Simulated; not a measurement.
# I2Ta2Te4Mn2, a composed functional: a self-consistent calculation at fixed positions

Program: an electronic-structure code (development build), plane waves with its own PAW datasets. The cell is a known structure type with other elements put in, at an estimated volume. It was generated, and needn't be a real material.

## Input

Lengths are in Å, energies in eV and positions fractional. Keys for the starting density, mixing and convergence are left out.

```yaml
crystal:
  lattice:
    - [0.0, 4.09335, 0.0]
    - [6.754297, -2.046675, 0.0]
    - [0.227158, 0.0, -10.246327]
  atoms:
    - { symbol: I, position: [0.36336, 0.72672, 0.9229] }
    - { symbol: I, position: [0.63664, 0.27328, 0.0771] }
    - { symbol: Ta, position: [0.29385, 0.5877, 0.31524] }
    - { symbol: Ta, position: [0.70615, 0.4123, 0.68476] }
    - { symbol: Te, position: [0.07442, 0.14884, 0.74199] }
    - { symbol: Te, position: [0.92558, 0.85116, 0.25801] }
    - { symbol: Te, position: [0.3611, 0.7222, 0.55477] }
    - { symbol: Te, position: [0.6389, 0.2778, 0.44523] }
    - { symbol: Mn, position: [0.0, 0.0, 0.5] }
    - { symbol: Mn, position: [0.0, 0.0, 0.0] }
kpoints:
  mp_grid: { grid: [5, 3, 2], shift: [0.5, 0.5, 0.0] }
magnetization:
  spin_polarized: false
scf:
  occupations: { method: fermi_dirac }
  lower_state_search: "off"
hamiltonian:
  pseudopotentials: { kind: paw }
  xc: { exchange: { slater: 0.19, b88: 0.81 }, correlation: lda }
basis:
  ecutwfc: 420
```

## Result

- Free energy: -70956.2174 eV per cell, -7095.6217 eV per atom (its zero depends on the PAW datasets)
- Energy extrapolated to zero smearing: -70955.8728 eV per cell
- Valence electrons: 154
- k-points at the start of the run: 16
- Spin: not polarised

Electrons near each atom are the smooth valence density's integral over a sphere (radii in Å: I 1.40, Ta 1.40, Te 1.40, Mn 1.40). The spheres may overlap, only waves up to 11 Å⁻¹ are summed, and the values aren't ionic charges.

| Atom | Electrons |
|---|---|
| I 1 | 15.11 |
| I 2 | 15.11 |
| Ta 3 | 11.03 |
| Ta 4 | 11.03 |
| Te 5 | 14.26 |
| Te 6 | 14.26 |
| Te 7 | 14.24 |
| Te 8 | 14.24 |
| Mn 9 | 14.31 |
| Mn 10 | 14.12 |

Long-wave Fourier components of the smooth valence density, as its integral over the cell times exp(-iG·r), in electrons:

| h k l | d, Å | Re | Im |
|---|---|---|---|
| 0 0 1 | 10.246 | -11.1 | 0.00 |
| 0 1 0 | 6.753 | 16.3 | 0.00 |
| 0 1 1 | 5.697 | 16.5 | 0.00 |
| 0 1 -1 | 5.582 | -2.55 | 0.00 |
| 0 0 2 | 5.123 | 22.6 | 0.00 |
| 0 1 2 | 4.126 | 0.53 | 0.00 |
| 0 1 -2 | 4.039 | 29.3 | 0.00 |
| 1 0 0 | 3.917 | 8.87 | 0.00 |
| 1 -1 0 | 3.917 | 8.87 | 0.00 |
| 1 0 1 | 3.667 | 10.2 | 0.00 |
| 1 -1 -1 | 3.667 | 10.2 | 0.00 |
| 1 0 -1 | 3.651 | -9.53 | 0.00 |
| 1 -1 1 | 3.651 | -9.52 | 0.00 |
| 0 0 3 | 3.415 | 9.30 | 0.00 |

This state isn't known to be the ground state.
